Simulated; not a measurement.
# RbCd4P3, r2SCAN: a self-consistent calculation at fixed positions

Program: an electronic-structure code (development build), plane waves with its own PAW datasets. The cell is a known structure type with other elements put in, at an estimated volume, with no exact symmetry. It was generated, and needn't be a real material.

## Input

Lengths are in Å, energies in eV and positions fractional. Keys for the starting density, mixing and convergence are left out.

```yaml
crystal:
  lattice:
    - [4.42561161, -0.00212248, 0.00867465]
    - [-0.00212248, 4.4098617, -0.00084839]
    - [0.02151695, -0.00210541, 10.93405333]
  atoms:
    - { symbol: Rb, position: [0.998076, 0.948097, 0.513887] }
    - { symbol: Cd, position: [0.050846, 0.603082, 0.152027] }
    - { symbol: Cd, position: [0.511147, 0.001939, 0.159186] }
    - { symbol: Cd, position: [0.9962, 0.456088, 0.845794] }
    - { symbol: Cd, position: [0.517195, 0.966929, 0.843833] }
    - { symbol: P, position: [0.432804, 0.506513, 0.325486] }
    - { symbol: P, position: [0.505226, 0.540623, 0.71987] }
    - { symbol: P, position: [0.027972, 0.037498, 0.00307] }
kpoints:
  mp_grid: { grid: [4, 4, 2], shift: [0.0, 0.5, 0.0] }
magnetization:
  spin_polarized: false
scf:
  occupations: { method: methfessel_paxton, width: 0.0501 }
  lower_state_search: "off"
hamiltonian:
  pseudopotentials: { kind: paw }
  xc: r2scan
basis:
  ecutwfc: 500
```

## Result

- Free energy: -38628.9546 eV per cell, -4828.6193 eV per atom (its zero depends on the PAW datasets)
- Energy extrapolated to zero smearing: -38628.9546 eV per cell
- Valence electrons: 104
- k-points at the start of the run: 16
- Spin: not polarised

Electrons near each atom are the smooth valence density's integral over a sphere (radii in Å: Rb 1.40, Cd 1.40, P 1.39). The spheres may overlap, only waves up to 11 Å⁻¹ are summed, and the values aren't ionic charges.

| Atom | Electrons |
|---|---|
| Rb 1 | 7.44 |
| Cd 2 | 18.78 |
| Cd 3 | 18.69 |
| Cd 4 | 18.79 |
| Cd 5 | 18.84 |
| P 6 | 4.22 |
| P 7 | 4.53 |
| P 8 | 4.55 |

Long-wave Fourier components of the smooth valence density, as its integral over the cell times exp(-iG·r), in electrons:

| h k l | d, Å | Re | Im |
|---|---|---|---|
| 0 0 1 | 10.934 | 36.5 | 0.96 |
| 0 0 2 | 5.467 | -21.4 | 0.52 |
| 1 0 0 | 4.426 | 2.18 | -3.55 |
| 0 1 0 | 4.410 | 5.91 | 10.7 |
| 1 0 1 | 4.108 | -6.63 | -0.29 |
| 1 0 -1 | 4.097 | 5.55 | -2.05 |
| 0 1 -1 | 4.090 | -6.95 | 4.56 |
| 0 1 1 | 4.089 | 8.37 | -0.44 |
| 0 0 3 | 3.645 | -57.1 | -0.30 |
| 1 0 2 | 3.446 | 7.96 | -0.86 |
| 1 0 -2 | 3.433 | 16.7 | 1.87 |
| 0 1 -2 | 3.433 | -1.75 | 1.94 |
| 0 1 2 | 3.432 | 17.1 | -6.33 |
| 1 -1 0 | 3.125 | -43.5 | 4.17 |

This state isn't known to be the ground state.
